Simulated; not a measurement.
# Tl4Pd2Sr2, r2SCAN: a self-consistent calculation at fixed positions

Program: an electronic-structure code (development build), plane waves with its own PAW datasets. The cell matches entry 4313943 of the Crystallography Open Database, at 1.008 times its volume per atom.

## Input

Lengths are in Å, energies in eV and positions fractional. Keys for the starting density, mixing and convergence are left out.

```yaml
crystal:
  lattice:
    - [2.25437773, 5.51961522, 0.0]
    - [2.25437773, -5.51961522, 0.0]
    - [0.0, 0.0, -8.17111642]
  atoms:
    - { symbol: Tl, position: [0.14675, 0.85325, 0.44842] }
    - { symbol: Tl, position: [0.85325, 0.14675, 0.94842] }
    - { symbol: Tl, position: [0.85325, 0.14675, 0.55158] }
    - { symbol: Tl, position: [0.14675, 0.85325, 0.05158] }
    - { symbol: Pd, position: [0.28169, 0.71831, 0.75] }
    - { symbol: Pd, position: [0.71831, 0.28169, 0.25] }
    - { symbol: Sr, position: [0.43484, 0.56516, 0.25] }
    - { symbol: Sr, position: [0.56516, 0.43484, 0.75] }
kpoints:
  mp_grid: { grid: [4, 4, 3], shift: [0.5, 0.5, 0.5] }
magnetization:
  spin_polarized: false
scf:
  occupations: { method: cold, width: 0.0697 }
  lower_state_search: "off"
hamiltonian:
  pseudopotentials: { kind: paw }
  xc: r2scan
basis:
  ecutwfc: 500
```

## Result

- Free energy: -66919.9776 eV per cell, -8364.9972 eV per atom (its zero depends on the PAW datasets)
- Energy extrapolated to zero smearing: -66919.9761 eV per cell
- Valence electrons: 108
- k-points at the start of the run: 12
- Spin: not polarised

Electrons near each atom are the smooth valence density's integral over a sphere (radii in Å: Tl 1.40, Pd 1.40, Sr 1.40). The spheres may overlap, only waves up to 11 Å⁻¹ are summed, and the values aren't ionic charges.

| Atom | Electrons |
|---|---|
| Tl 1 | 11.37 |
| Tl 2 | 11.37 |
| Tl 3 | 11.37 |
| Tl 4 | 11.37 |
| Pd 5 | 17.32 |
| Pd 6 | 17.32 |
| Sr 7 | 8.02 |
| Sr 8 | 8.02 |

Long-wave Fourier components of the smooth valence density, as its integral over the cell times exp(-iG·r), in electrons:

| h k l | d, Å | Re | Im |
|---|---|---|---|
| 1 -1 0 | 5.520 | -30.2 | 0.00 |
| 1 -1 1 | 4.574 | -13.6 | 0.00 |
| 1 -1 -1 | 4.574 | 13.6 | 0.00 |
| 1 0 0 | 4.174 | 5.06 | 0.00 |
| 0 1 0 | 4.174 | 5.06 | 0.00 |
| 0 0 2 | 4.086 | -11.9 | 0.00 |
| 1 0 1 | 3.717 | 13.4 | 0.00 |
| 1 0 -1 | 3.717 | -13.4 | 0.00 |
| 0 1 1 | 3.717 | -13.4 | 0.00 |
| 0 1 -1 | 3.717 | 13.4 | 0.00 |
| 1 -1 2 | 3.284 | 9.68 | 0.00 |
| 1 -1 -2 | 3.284 | 9.68 | 0.00 |
| 1 0 2 | 2.920 | 25.7 | 0.00 |
| 1 0 -2 | 2.920 | 25.7 | 0.00 |

This state isn't known to be the ground state.
